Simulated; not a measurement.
# Gd2Cu2Ga6, r2SCAN +U: a self-consistent calculation at fixed positions

Program: an electronic-structure code (development build), plane waves with its own PAW datasets. The cell is a slab in vacuum. It was generated, and needn't be a real material.

## Input

Lengths are in Å, energies in eV and positions fractional. Keys for the starting density, mixing and convergence are left out.

```yaml
crystal:
  lattice:
    - [4.088161, 0.0, 0.0]
    - [2.052665, 5.605225, 0.0]
    - [0.0, 0.0, 18.707417]
  atoms:
    - { symbol: Gd, position: [0.986148, 0.031488, 0.183771] }
    - { symbol: Gd, position: [0.889175, 0.275419, 0.377955] }
    - { symbol: Cu, position: [0.476648, 0.051763, 0.059506] }
    - { symbol: Cu, position: [0.394169, 0.314229, 0.259261] }
    - { symbol: Ga, position: [0.326636, 0.458457, 0.132001] }
    - { symbol: Ga, position: [0.176274, 0.700976, 0.329112] }
    - { symbol: Ga, position: [0.83187, 0.314736, 0.02902] }
    - { symbol: Ga, position: [0.743393, 0.552621, 0.238839] }
    - { symbol: Ga, position: [0.671856, 0.664787, 0.105922] }
    - { symbol: Ga, position: [0.526156, 0.922801, 0.309558] }
kpoints:
  mp_grid: { grid: [5, 3, 1], shift: [0.0, 0.5, 0.0] }
magnetization:
  spin_polarized: false
scf:
  occupations: { method: fermi_dirac }
hamiltonian:
  pseudopotentials: { kind: paw }
  xc: r2scan
  hubbard:
    projectors: all-electron-ortho-atomic
    sites:
      - { species: Cu, l: d, u_eff: 3.77 }
      - { species: Gd, l: f, u_eff: 4.81 }
basis:
  ecutwfc: 500
```

## Result

- Free energy: -54679.0170 eV per cell, -5467.9017 eV per atom (its zero depends on the PAW datasets)
- Energy extrapolated to zero smearing: -54678.9310 eV per cell
- Valence electrons: 152
- k-points at the start of the run: 8
- Spin: not polarised

Electrons near each atom are the smooth valence density's integral over a sphere (radii in Å: Gd 1.40, Cu 1.40, Ga 1.40). The spheres may overlap, only waves up to 11 Å⁻¹ are summed, and the values aren't ionic charges.

| Atom | Electrons |
|---|---|
| Gd 1 | 15.98 |
| Gd 2 | 15.93 |
| Cu 3 | 18.53 |
| Cu 4 | 18.94 |
| Ga 5 | 12.31 |
| Ga 6 | 12.23 |
| Ga 7 | 11.94 |
| Ga 8 | 12.33 |
| Ga 9 | 12.46 |
| Ga 10 | 12.42 |

Eigenvalues of the Hubbard occupation matrices (for one spin):

- Gd 1 4f: 0.00 0.00 0.00 0.96 0.97 0.98 0.98
- Gd 2 4f: 0.00 0.00 0.00 0.98 0.98 0.99 0.99
- Cu 3 3d: 0.97 0.98 0.98 0.99 0.99
- Cu 4 3d: 0.97 0.97 0.97 0.98 0.98

Long-wave Fourier components of the smooth valence density, as its integral over the cell times exp(-iG·r), in electrons:

| h k l | d, Å | Re | Im |
|---|---|---|---|
| 0 0 1 | 18.707 | 32.5 | -110 |
| 0 0 2 | 9.354 | -30.3 | -17.6 |
| 0 0 3 | 6.236 | 22.4 | -11.5 |
| 0 1 0 | 5.605 | -3.60 | -22.7 |
| 0 1 1 | 5.369 | -6.51 | -0.38 |
| 0 1 -1 | 5.369 | 14.6 | -12.5 |
| 0 1 2 | 4.808 | 10.5 | -8.03 |
| 0 1 -2 | 4.808 | 8.64 | -5.60 |
| 0 0 4 | 4.677 | -3.29 | -34.3 |
| 0 1 3 | 4.169 | 2.82 | -14.7 |
| 0 1 -3 | 4.169 | 9.23 | 0.00 |
| 1 1 0 | 3.843 | -3.13 | -6.63 |
| 1 0 0 | 3.839 | -16.8 | 8.46 |
| 1 1 1 | 3.764 | -8.94 | -2.02 |

This state isn't known to be the ground state.
